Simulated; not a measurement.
# C2BF2H3, r2SCAN: a self-consistent calculation at fixed positions

Program: an electronic-structure code (development build), plane waves with its own PAW datasets. The system is an isolated atom, molecule or cluster in a periodic box.

## Input

Lengths are in Å, energies in eV and positions fractional. Keys for the starting density, mixing and convergence are left out.

```yaml
crystal:
  lattice:
    - [12.513912, 0.0, 0.0]
    - [0.0, 13.5833, 0.0]
    - [0.0, 0.0, 13.084581]
  atoms:
    - { symbol: C, position: [0.441070201, 0.586873366, 0.579461199] }
    - { symbol: B, position: [0.503842667, 0.513709561, 0.498623751] }
    - { symbol: C, position: [0.558533122, 0.454089898, 0.434032544] }
    - { symbol: F, position: [0.513974277, 0.640851287, 0.62354141] }
    - { symbol: H, position: [0.389840088, 0.635790749, 0.531229959] }
    - { symbol: H, position: [0.399616204, 0.541433449, 0.627162345] }
    - { symbol: F, position: [0.548958216, 0.359148713, 0.43628717] }
    - { symbol: H, position: [0.610159912, 0.483828323, 0.372837655] }
kpoints:
  mp_grid: { grid: [1, 1, 1], shift: [0.0, 0.0, 0.0] }
magnetization:
  spin_polarized: false
scf:
  occupations: { method: fermi_dirac }
  lower_state_search: "off"
hamiltonian:
  pseudopotentials: { kind: paw }
  xc: r2scan
basis:
  ecutwfc: 500
```

## Result

- Free energy: -2322.5955 eV per cell, -290.3244 eV per atom (its zero depends on the PAW datasets)
- Energy extrapolated to zero smearing: -2322.5955 eV per cell
- Valence electrons: 28
- k-points at the start of the run: 1
- Spin: not polarised

Electrons near each atom are the smooth valence density's integral over a sphere (radii in Å: C 1.06, B 1.15, F 0.96, H 0.66). The spheres may overlap, only waves up to 11 Å⁻¹ are summed, and the values aren't ionic charges.

| Atom | Electrons |
|---|---|
| C 1 | 5.08 |
| B 2 | 3.38 |
| C 3 | 5.05 |
| F 4 | 6.94 |
| H 5 | 0.85 |
| H 6 | 0.97 |
| F 7 | 6.92 |
| H 8 | 0.85 |

Long-wave Fourier components of the smooth valence density, as its integral over the cell times exp(-iG·r), in electrons:

| h k l | d, Å | Re | Im |
|---|---|---|---|
| 0 1 0 | 13.583 | -21.2 | 1.98 |
| 0 0 1 | 13.085 | -23.4 | 2.61 |
| 1 0 0 | 12.514 | -25.8 | 2.29 |
| 0 1 1 | 9.424 | 10.2 | -2.09 |
| 0 1 -1 | 9.424 | 25.4 | 0.88 |
| 1 1 0 | 9.204 | 22.2 | -3.52 |
| 1 -1 0 | 9.204 | 16.5 | 0.30 |
| 1 0 1 | 9.044 | 24.0 | -4.59 |
| 1 0 -1 | 9.044 | 19.1 | 0.65 |
| 1 1 1 | 7.528 | -13.8 | 2.85 |
| 1 1 -1 | 7.528 | -24.0 | 1.09 |
| 1 -1 1 | 7.528 | -22.9 | 2.97 |
| 1 -1 -1 | 7.528 | -4.47 | -1.32 |
| 0 2 0 | 6.792 | 5.96 | -2.78 |

This state isn't known to be the ground state.
